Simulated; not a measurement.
# Sr2Mg2F8, RPBE: a self-consistent calculation at fixed positions

Program: an electronic-structure code (development build), plane waves with its own PAW datasets. The cell is strained, with displaced atoms. It was generated, and needn't be a real material.

## Input

Lengths are in Å, energies in eV and positions fractional. Keys for the starting density, mixing and convergence are left out.

```yaml
crystal:
  lattice:
    - [3.902337, -0.016601, 0.013346]
    - [1.981715, -7.254762, 0.010522]
    - [-0.019112, 0.002995, -5.595478]
  atoms:
    - { symbol: Sr, position: [0.329317, 0.321323, 0.95025] }
    - { symbol: Sr, position: [0.710292, 0.674253, 0.465022] }
    - { symbol: Mg, position: [0.875317, 0.18783, 0.394804] }
    - { symbol: Mg, position: [0.093666, 0.8282, 0.895464] }
    - { symbol: F, position: [0.848036, 0.295643, 0.68464] }
    - { symbol: F, position: [0.182436, 0.677899, 0.18034] }
    - { symbol: F, position: [0.065962, 0.923499, 0.571382] }
    - { symbol: F, position: [0.975713, 0.053308, 0.068402] }
    - { symbol: F, position: [0.844646, 0.401875, 0.21104] }
    - { symbol: F, position: [0.212108, 0.592379, 0.725213] }
    - { symbol: F, position: [0.419891, 0.171002, 0.370941] }
    - { symbol: F, position: [0.638685, 0.826532, 0.89744] }
kpoints:
  mp_grid: { grid: [5, 3, 3], shift: [0.0, 0.0, 0.0] }
magnetization:
  spin_polarized: false
scf:
  occupations: { method: gaussian, width: 0.1567 }
  lower_state_search: "off"
hamiltonian:
  pseudopotentials: { kind: paw }
  xc: rpbe
basis:
  ecutwfc: 420
```

## Result

- Free energy: -17459.2115 eV per cell, -1454.9343 eV per atom (its zero depends on the PAW datasets)
- Energy extrapolated to zero smearing: -17459.2115 eV per cell
- Valence electrons: 96
- k-points at the start of the run: 23
- Spin: not polarised

Electrons near each atom are the smooth valence density's integral over a sphere (radii in Å: Sr 1.40, Mg 1.40, F 0.96). The spheres may overlap, only waves up to 11 Å⁻¹ are summed, and the values aren't ionic charges.

| Atom | Electrons |
|---|---|
| Sr 1 | 8.07 |
| Sr 2 | 8.04 |
| Mg 3 | 10.44 |
| Mg 4 | 10.58 |
| F 5 | 6.80 |
| F 6 | 6.77 |
| F 7 | 6.77 |
| F 8 | 6.78 |
| F 9 | 6.80 |
| F 10 | 6.80 |
| F 11 | 6.80 |
| F 12 | 6.80 |

Long-wave Fourier components of the smooth valence density, as its integral over the cell times exp(-iG·r), in electrons:

| h k l | d, Å | Re | Im |
|---|---|---|---|
| 0 1 0 | 7.246 | 3.09 | -0.10 |
| 0 0 1 | 5.595 | 1.43 | 0.10 |
| 0 1 -1 | 4.431 | 12.3 | 7.11 |
| 0 1 1 | 4.426 | -11.2 | 7.92 |
| 1 1 0 | 3.776 | 17.1 | 2.40 |
| 1 0 0 | 3.760 | 21.0 | 0.42 |
| 0 2 0 | 3.623 | -19.5 | 0.56 |
| 1 1 -1 | 3.140 | 5.42 | 7.27 |
| 1 0 -1 | 3.130 | -4.85 | -10.3 |
| 1 1 1 | 3.120 | -6.76 | 10.6 |
| 1 0 1 | 3.112 | 6.53 | -9.16 |
| 1 2 0 | 3.048 | -0.76 | -0.20 |
| 0 2 -1 | 3.043 | 16.9 | 15.1 |
| 0 2 1 | 3.040 | -13.0 | 14.0 |

This state isn't known to be the ground state.
